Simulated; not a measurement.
# RhLa2In8, r2SCAN: a self-consistent calculation at fixed positions

Program: an electronic-structure code (development build), plane waves with its own PAW datasets. The cell is strained, with displaced atoms. It was generated, and needn't be a real material.

## Input

Lengths are in Å, energies in eV and positions fractional. Keys for the starting density, mixing and convergence are left out.

```yaml
crystal:
  lattice:
    - [4.773395, 0.027254, 0.021605]
    - [0.027254, 4.749673, 0.14154]
    - [0.056768, 0.371896, 12.363351]
  atoms:
    - { symbol: Rh, position: [0.107642, 0.917136, 0.998836] }
    - { symbol: La, position: [0.933573, 0.990702, 0.311121] }
    - { symbol: La, position: [0.021864, 0.993366, 0.66986] }
    - { symbol: In, position: [0.510237, 0.011883, 0.487475] }
    - { symbol: In, position: [0.961157, 0.429467, 0.504899] }
    - { symbol: In, position: [0.519392, 0.033384, 0.127223] }
    - { symbol: In, position: [0.970944, 0.490238, 0.103707] }
    - { symbol: In, position: [0.511517, 0.972602, 0.885065] }
    - { symbol: In, position: [0.081058, 0.463225, 0.883313] }
    - { symbol: In, position: [0.521271, 0.552455, 0.281562] }
    - { symbol: In, position: [0.523432, 0.51312, 0.698285] }
kpoints:
  mp_grid: { grid: [4, 4, 2], shift: [0.5, 0.5, 0.0] }
magnetization:
  spin_polarized: false
scf:
  occupations: { method: fermi_dirac }
  lower_state_search: "off"
hamiltonian:
  pseudopotentials: { kind: paw }
  xc: r2scan
basis:
  ecutwfc: 500
```

## Result

- Free energy: -63842.5490 eV per cell, -5803.8681 eV per atom (its zero depends on the PAW datasets)
- Energy extrapolated to zero smearing: -63842.4613 eV per cell
- Valence electrons: 143
- k-points at the start of the run: 16
- Spin: not polarised

Electrons near each atom are the smooth valence density's integral over a sphere (radii in Å: Rh 1.40, La 1.40, In 1.40). The spheres may overlap, only waves up to 11 Å⁻¹ are summed, and the values aren't ionic charges.

| Atom | Electrons |
|---|---|
| Rh 1 | 16.50 |
| La 2 | 8.32 |
| La 3 | 8.27 |
| In 4 | 11.53 |
| In 5 | 11.54 |
| In 6 | 11.56 |
| In 7 | 11.60 |
| In 8 | 11.57 |
| In 9 | 11.51 |
| In 10 | 11.52 |
| In 11 | 11.45 |

Long-wave Fourier components of the smooth valence density, as its integral over the cell times exp(-iG·r), in electrons:

| h k l | d, Å | Re | Im |
|---|---|---|---|
| 0 0 1 | 12.346 | 13.6 | -1.33 |
| 0 0 2 | 6.173 | 12.9 | -2.17 |
| 1 0 0 | 4.773 | 2.58 | -2.08 |
| 0 1 0 | 4.743 | 7.39 | 3.43 |
| 0 1 1 | 4.519 | 10.5 | 5.95 |
| 1 0 1 | 4.465 | 18.5 | -11.7 |
| 1 0 -1 | 4.439 | 2.53 | -15.8 |
| 0 1 -1 | 4.342 | 8.30 | 10.7 |
| 0 0 3 | 4.115 | -1.92 | 3.93 |
| 0 1 2 | 3.875 | 14.7 | 1.41 |
| 1 0 2 | 3.792 | 25.5 | -10.4 |
| 1 0 -2 | 3.760 | 16.2 | -6.98 |
| 0 1 -2 | 3.657 | 20.0 | -5.13 |
| 1 1 0 | 3.383 | -10.9 | -7.72 |

This state isn't known to be the ground state.
